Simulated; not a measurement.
# RuNb, a composed functional: a self-consistent calculation at fixed positions

Program: an electronic-structure code (development build), plane waves with its own PAW datasets. The cell is a known structure type with other elements put in, at an estimated volume. It was generated, and needn't be a real material.

## Input

Lengths are in Å, energies in eV and positions fractional. Keys for the starting density, mixing and convergence are left out.

```yaml
crystal:
  lattice:
    - [3.136385, 0.0, 0.0]
    - [0.0, 3.136385, 0.0]
    - [0.0, 0.0, 3.136385]
  atoms:
    - { symbol: Ru, position: [0.0, 0.0, 0.0] }
    - { symbol: Nb, position: [0.5, 0.5, 0.5] }
kpoints:
  mp_grid: { grid: [6, 6, 6], shift: [0.0, 0.0, 0.0] }
magnetization:
  spin_polarized: false
scf:
  occupations: { method: fermi_dirac }
  lower_state_search: "off"
hamiltonian:
  pseudopotentials: { kind: paw }
  xc: { exchange: r2scan, correlation: pbe }
basis:
  ecutwfc: 500
```

## Result

- Free energy: -10453.5423 eV per cell, -5226.7711 eV per atom (its zero depends on the PAW datasets)
- Energy extrapolated to zero smearing: -10453.4999 eV per cell
- Valence electrons: 29
- k-points at the start of the run: 20
- Spin: not polarised

Electrons near each atom are the smooth valence density's integral over a sphere (radii in Å: Ru 1.40, Nb 1.40). The spheres may overlap, only waves up to 11 Å⁻¹ are summed, and the values aren't ionic charges.

| Atom | Electrons |
|---|---|
| Ru 1 | 15.39 |
| Nb 2 | 11.49 |

Long-wave Fourier components of the smooth valence density, as its integral over the cell times exp(-iG·r), in electrons:

| h k l | d, Å | Re | Im |
|---|---|---|---|
| 0 0 1 | 3.136 | 2.97 | 0.00 |
| 0 1 0 | 3.136 | 2.97 | 0.00 |
| 1 0 0 | 3.136 | 2.97 | 0.00 |
| 0 1 1 | 2.218 | 11.2 | 0.00 |
| 0 1 -1 | 2.218 | 11.2 | 0.00 |
| 1 0 1 | 2.218 | 11.2 | 0.00 |
| 1 0 -1 | 2.218 | 11.2 | 0.00 |
| 1 1 0 | 2.218 | 11.2 | 0.00 |
| 1 -1 0 | 2.218 | 11.2 | 0.00 |
| 1 1 1 | 1.811 | 1.77 | 0.00 |
| 1 1 -1 | 1.811 | 1.77 | 0.00 |
| 1 -1 1 | 1.811 | 1.77 | 0.00 |
| 1 -1 -1 | 1.811 | 1.77 | 0.00 |
| 0 0 2 | 1.568 | 5.53 | 0.00 |

This state isn't known to be the ground state.
